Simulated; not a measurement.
# Au4In6Rb, a composed functional: a self-consistent calculation at fixed positions

Program: an electronic-structure code (development build), plane waves with its own PAW datasets. The cell is strained, with displaced atoms. It was generated, and needn't be a real material.

## Input

Lengths are in Å, energies in eV and positions fractional. Keys for the starting density, mixing and convergence are left out.

```yaml
crystal:
  lattice:
    - [7.987616, -0.04821, 0.003461]
    - [-4.035559, 6.809557, 0.024568]
    - [0.001922, 0.016861, 4.556316]
  atoms:
    - { symbol: Au, position: [0.369784, 0.671189, 0.058455] }
    - { symbol: Au, position: [0.765521, 0.186022, 0.545834] }
    - { symbol: Au, position: [0.380374, 0.211768, 0.515611] }
    - { symbol: Au, position: [0.820995, 0.591296, 0.43076] }
    - { symbol: In, position: [0.224765, 0.841697, 0.522849] }
    - { symbol: In, position: [0.547285, 0.769872, 0.494835] }
    - { symbol: In, position: [0.209352, 0.356457, 0.487597] }
    - { symbol: In, position: [0.513328, 0.401045, 0.989916] }
    - { symbol: In, position: [0.942689, 0.47886, 0.055] }
    - { symbol: In, position: [0.542446, 0.114597, 0.044554] }
    - { symbol: Rb, position: [0.011832, 0.03335, 0.977962] }
kpoints:
  mp_grid: { grid: [3, 3, 4], shift: [0.5, 0.5, 0.0] }
magnetization:
  spin_polarized: false
scf:
  occupations: { method: fermi_dirac, width: 0.0235 }
  lower_state_search: "off"
hamiltonian:
  pseudopotentials: { kind: paw }
  xc:
    exchange: { pbe: { weight: 1.0, kappa: 1.299, mu: 0.1338 } }
    correlation: { pbe: { weight: 1.0, beta: 0.0564 } }
basis:
  ecutwfc: 420
```

## Result

- Free energy: -88492.5241 eV per cell, -8044.7749 eV per atom (its zero depends on the PAW datasets)
- Energy extrapolated to zero smearing: -88492.5198 eV per cell
- Valence electrons: 163
- k-points at the start of the run: 19
- Spin: not polarised

Electrons near each atom are the smooth valence density's integral over a sphere (radii in Å: Au 1.40, In 1.40, Rb 1.40). The spheres may overlap, only waves up to 11 Å⁻¹ are summed, and the values aren't ionic charges.

| Atom | Electrons |
|---|---|
| Au 1 | 18.03 |
| Au 2 | 17.86 |
| Au 3 | 18.40 |
| Au 4 | 17.94 |
| In 5 | 11.56 |
| In 6 | 11.70 |
| In 7 | 11.90 |
| In 8 | 11.76 |
| In 9 | 11.62 |
| In 10 | 11.71 |
| Rb 11 | 7.53 |

Long-wave Fourier components of the smooth valence density, as its integral over the cell times exp(-iG·r), in electrons:

| h k l | d, Å | Re | Im |
|---|---|---|---|
| 1 -1 0 | 6.920 | -15.0 | -8.76 |
| 1 0 0 | 6.847 | -25.7 | -3.19 |
| 0 1 0 | 6.785 | -15.9 | -13.3 |
| 0 0 1 | 4.556 | -24.2 | -10.4 |
| 2 -1 0 | 3.994 | 2.39 | -20.5 |
| 1 -2 0 | 3.957 | 7.04 | 8.35 |
| 1 1 0 | 3.916 | -0.57 | -0.93 |
| 1 -1 -1 | 3.811 | -3.50 | 6.66 |
| 1 0 1 | 3.801 | -3.67 | -3.87 |
| 1 -1 1 | 3.800 | -6.69 | 12.6 |
| 0 1 1 | 3.796 | 1.14 | 19.5 |
| 1 0 -1 | 3.785 | -5.83 | -4.47 |
| 0 1 -1 | 3.769 | -18.1 | -3.92 |
| 2 -2 0 | 3.460 | -13.5 | -10.8 |

This state isn't known to be the ground state.
